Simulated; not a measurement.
# Cl6Sc2, Hartree-Fock: a self-consistent calculation at fixed positions

Program: an electronic-structure code (development build), plane waves with its own PAW datasets. The cell matches entry 1536702 of the Crystallography Open Database, at 0.981 times its volume per atom.

## Input

Lengths are in Å, energies in eV and positions fractional. Keys for the starting density, mixing and convergence are left out.

```yaml
crystal:
  lattice:
    - [3.171346, 5.492927, 0.0]
    - [-3.171346, 5.492927, 0.0]
    - [0.0, -3.661951, 5.888322]
  atoms:
    - { symbol: Cl, position: [0.082, 0.4153, 0.246] }
    - { symbol: Cl, position: [0.7487, 0.082, 0.246] }
    - { symbol: Cl, position: [0.4153, 0.7487, 0.246] }
    - { symbol: Cl, position: [0.918, 0.5847, 0.754] }
    - { symbol: Cl, position: [0.2513, 0.918, 0.754] }
    - { symbol: Cl, position: [0.5847, 0.2513, 0.754] }
    - { symbol: Sc, position: [0.3333, 0.3333, 0.9999] }
    - { symbol: Sc, position: [0.6667, 0.6667, 0.0001] }
kpoints:
  mp_grid: { grid: [2, 2, 2], shift: [0, 0, 0] }
magnetization:
  spin_polarized: false
scf:
  occupations: { method: cold, width: 0.0216 }
hamiltonian:
  pseudopotentials: { kind: paw }
  xc: hf
basis:
  ecutwfc: 420
```

## Result

The hybrid ran on the mesh above. Its free energy and density were then corrected to a 4×4×3 mesh, by adding the change that a PBE run showed between the two meshes.

- Free energy: -10639.1035 eV per cell, -1329.8879 eV per atom (its zero depends on the PAW datasets)
- Valence electrons: 64
- k-points at the start of the run: 4
- Spin: not polarised

Electrons near each atom are the smooth valence density's integral over a sphere (radii in Å: Cl 1.28, Sc 1.40). The spheres may overlap, only waves up to 11 Å⁻¹ are summed, and the values aren't ionic charges.

| Atom | Electrons |
|---|---|
| Cl 1 | 6.31 |
| Cl 2 | 6.31 |
| Cl 3 | 6.31 |
| Cl 4 | 6.31 |
| Cl 5 | 6.31 |
| Cl 6 | 6.31 |
| Sc 7 | 9.10 |
| Sc 8 | 9.10 |

Long-wave Fourier components of the smooth valence density, as its integral over the cell times exp(-iG·r), in electrons:

| h k l | d, Å | Re | Im |
|---|---|---|---|
| 0 0 1 | 5.888 | 18.5 | 0.00 |
| 1 1 -1 | 5.245 | -8.36 | 0.00 |
| 0 1 0 | 5.245 | -8.36 | 0.00 |
| 1 0 0 | 5.245 | -8.36 | 0.00 |
| 0 1 -1 | 4.665 | -7.92 | 0.00 |
| 1 1 0 | 4.665 | -7.92 | 0.00 |
| 1 0 -1 | 4.665 | -7.92 | 0.00 |
| 0 1 1 | 3.442 | -6.58 | 0.00 |
| 1 0 1 | 3.442 | -6.58 | 0.00 |
| 1 1 -2 | 3.442 | -6.58 | 0.00 |
| 1 2 -1 | 3.171 | 1.15 | 0.00 |
| 1 -1 0 | 3.171 | 1.15 | 0.00 |
| 2 1 -1 | 3.171 | 1.15 | 0.00 |
| 0 1 -2 | 2.971 | -5.91 | 0.00 |

This state isn't known to be the ground state.
